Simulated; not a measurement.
# C8Sc6Rh2, r2SCAN: a self-consistent calculation at fixed positions

Program: an electronic-structure code (development build), plane waves with its own PAW datasets. The cell is a slab in vacuum. It was generated, and needn't be a real material.

## Input

Lengths are in Å, energies in eV and positions fractional. Keys for the starting density, mixing and convergence are left out.

```yaml
crystal:
  lattice:
    - [5.677306, 0.0, 0.0]
    - [1.616337, -5.473862, 0.0]
    - [0.0, 0.0, 21.65647065]
  atoms:
    - { symbol: C, position: [0.482812, 0.924804, 0.39249239] }
    - { symbol: C, position: [0.657205, 0.071617, 0.39449286] }
    - { symbol: C, position: [0.143177, 0.087524, 0.53237725] }
    - { symbol: C, position: [0.988764, 0.934415, 0.53173876] }
    - { symbol: Sc, position: [0.564872, 0.510621, 0.42663122] }
    - { symbol: Sc, position: [0.052234, 0.50271, 0.49815156] }
    - { symbol: Sc, position: [0.318618, 0.766809, 0.60750761] }
    - { symbol: Sc, position: [0.807321, 0.250988, 0.60390689] }
    - { symbol: C, position: [0.492694, 0.419729, 0.52927789] }
    - { symbol: C, position: [0.636876, 0.58532, 0.53165252] }
    - { symbol: C, position: [0.143343, 0.594399, 0.39299561] }
    - { symbol: C, position: [0.984815, 0.417754, 0.3958294] }
    - { symbol: Rh, position: [0.830145, 0.730855, 0.60695785] }
    - { symbol: Rh, position: [0.294177, 0.270399, 0.60599361] }
    - { symbol: Sc, position: [0.550576, 0.006636, 0.49332848] }
    - { symbol: Sc, position: [0.057862, 0.014024, 0.42838907] }
kpoints:
  mp_grid: { grid: [4, 4, 1], shift: [0.0, 0.0, 0.0] }
magnetization:
  spin_polarized: false
scf:
  occupations: { method: fermi_dirac, width: 0.0443 }
  lower_state_search: "off"
hamiltonian:
  pseudopotentials: { kind: paw }
  xc: r2scan
efield:
  axis: 3
  dipole_correction: true
basis:
  ecutwfc: 500
```

## Result

- Free energy: -27685.4307 eV per cell, -1730.3394 eV per atom (its zero depends on the PAW datasets)
- Energy extrapolated to zero smearing: -27685.3899 eV per cell
- Valence electrons: 132
- k-points at the start of the run: 10
- Spin: not polarised

Electrons near each atom are the smooth valence density's integral over a sphere (radii in Å: C 1.06, Sc 1.40, Rh 1.40). The spheres may overlap, only waves up to 11 Å⁻¹ are summed, and the values aren't ionic charges.

| Atom | Electrons |
|---|---|
| C 1 | 3.82 |
| C 2 | 3.83 |
| C 3 | 4.18 |
| C 4 | 4.11 |
| Sc 5 | 9.61 |
| Sc 6 | 9.75 |
| Sc 7 | 9.51 |
| Sc 8 | 9.58 |
| C 9 | 4.09 |
| C 10 | 4.13 |
| C 11 | 3.68 |
| C 12 | 3.75 |
| Rh 13 | 16.22 |
| Rh 14 | 16.25 |
| Sc 15 | 9.76 |
| Sc 16 | 9.67 |

Long-wave Fourier components of the smooth valence density, as its integral over the cell times exp(-iG·r), in electrons:

| h k l | d, Å | Re | Im |
|---|---|---|---|
| 0 0 1 | 21.657 | -113 | 17.4 |
| 0 0 2 | 10.828 | 63.7 | -25.4 |
| 0 0 3 | 7.219 | -8.33 | 20.4 |
| 0 1 0 | 5.474 | -2.37 | -0.51 |
| 1 0 0 | 5.445 | 2.82 | -0.60 |
| 0 0 4 | 5.414 | -30.8 | -5.94 |
| 0 1 1 | 5.307 | 1.80 | -1.34 |
| 0 1 -1 | 5.307 | 1.81 | 2.82 |
| 1 0 1 | 5.281 | -1.21 | 2.09 |
| 1 0 -1 | 5.281 | -3.29 | -1.34 |
| 0 1 2 | 4.885 | -0.56 | 2.00 |
| 0 1 -2 | 4.885 | -0.27 | -4.43 |
| 1 0 2 | 4.864 | -0.78 | -2.52 |
| 1 0 -2 | 4.864 | 2.41 | 2.81 |

This state isn't known to be the ground state.
